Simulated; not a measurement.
# Tb4Mn4Si4, PBE: a self-consistent calculation at fixed positions

Program: an electronic-structure code (development build), plane waves with its own PAW datasets. The cell is a slab in vacuum. It was generated, and needn't be a real material.

## Input

Lengths are in Å, energies in eV and positions fractional. Keys for the starting density, mixing and convergence are left out.

```yaml
crystal:
  lattice:
    - [4.021126, 0.0, 0.0]
    - [-0.004418, -4.015177, 0.0]
    - [0.0, 0.0, 29.06801343]
  atoms:
    - { symbol: Tb, position: [0.49683, 0.988145, 0.29241764] }
    - { symbol: Tb, position: [0.502772, 0.01162, 0.54126005] }
    - { symbol: Tb, position: [0.984731, 0.516801, 0.46096551] }
    - { symbol: Tb, position: [0.006434, 0.510679, 0.70758236] }
    - { symbol: Mn, position: [0.981513, 0.013169, 0.37536212] }
    - { symbol: Mn, position: [0.994415, 0.013249, 0.62547522] }
    - { symbol: Mn, position: [0.499331, 0.509013, 0.37807245] }
    - { symbol: Mn, position: [0.496869, 0.517238, 0.62693362] }
    - { symbol: Si, position: [0.511655, 0.015021, 0.42900226] }
    - { symbol: Si, position: [0.520686, 0.023732, 0.67819233] }
    - { symbol: Si, position: [0.991847, 0.492465, 0.3233991] }
    - { symbol: Si, position: [0.005475, 0.531391, 0.57087532] }
kpoints:
  mp_grid: { grid: [5, 5, 1], shift: [0.5, 0.0, 0.0] }
magnetization:
  spin_polarized: false
scf:
  occupations: { method: fermi_dirac }
  lower_state_search: "off"
hamiltonian:
  pseudopotentials: { kind: paw }
  xc: pbe
efield:
  axis: 3
  dipole_correction: true
basis:
  ecutwfc: 420
```

## Result

- Free energy: -57896.1544 eV per cell, -4824.6795 eV per atom (its zero depends on the PAW datasets)
- Energy extrapolated to zero smearing: -57894.2938 eV per cell
- Valence electrons: 152
- k-points at the start of the run: 13
- Spin: not polarised

Electrons near each atom are the smooth valence density's integral over a sphere (radii in Å: Tb 1.40, Mn 1.40, Si 1.40). The spheres may overlap, only waves up to 11 Å⁻¹ are summed, and the values aren't ionic charges.

| Atom | Electrons |
|---|---|
| Tb 1 | 16.87 |
| Tb 2 | 16.89 |
| Tb 3 | 16.89 |
| Tb 4 | 16.89 |
| Mn 5 | 14.53 |
| Mn 6 | 14.51 |
| Mn 7 | 14.51 |
| Mn 8 | 14.50 |
| Si 9 | 3.49 |
| Si 10 | 3.48 |
| Si 11 | 3.44 |
| Si 12 | 3.43 |

Long-wave Fourier components of the smooth valence density, as the integral over the cell of the density times exp(-iG·r), in electrons:

| h k l | d, Å | Re | Im |
|---|---|---|---|
| 0 0 1 | 29.068 | -99.4 | 0.66 |
| 0 0 2 | 14.534 | 0.88 | -0.41 |
| 0 0 3 | 9.689 | 45.8 | -0.68 |
| 0 0 4 | 7.267 | -24.3 | 1.58 |
| 0 0 5 | 5.814 | -4.09 | -1.31 |
| 0 0 6 | 4.845 | 2.44 | -0.18 |
| 0 0 7 | 4.153 | 3.07 | 1.94 |
| 1 0 0 | 4.021 | -0.14 | 2.79 |
| 0 1 0 | 4.015 | 0.05 | 2.22 |
| 1 0 1 | 3.983 | 1.42 | 15.0 |
| 1 0 -1 | 3.983 | -1.20 | -20.3 |
| 0 1 1 | 3.977 | 0.28 | -18.9 |
| 0 1 -1 | 3.977 | -0.13 | 17.0 |
| 1 0 2 | 3.876 | -1.88 | 1.12 |

This state isn't known to be the ground state. Spin polarisation was switched off, and a magnetic state may lie much lower.
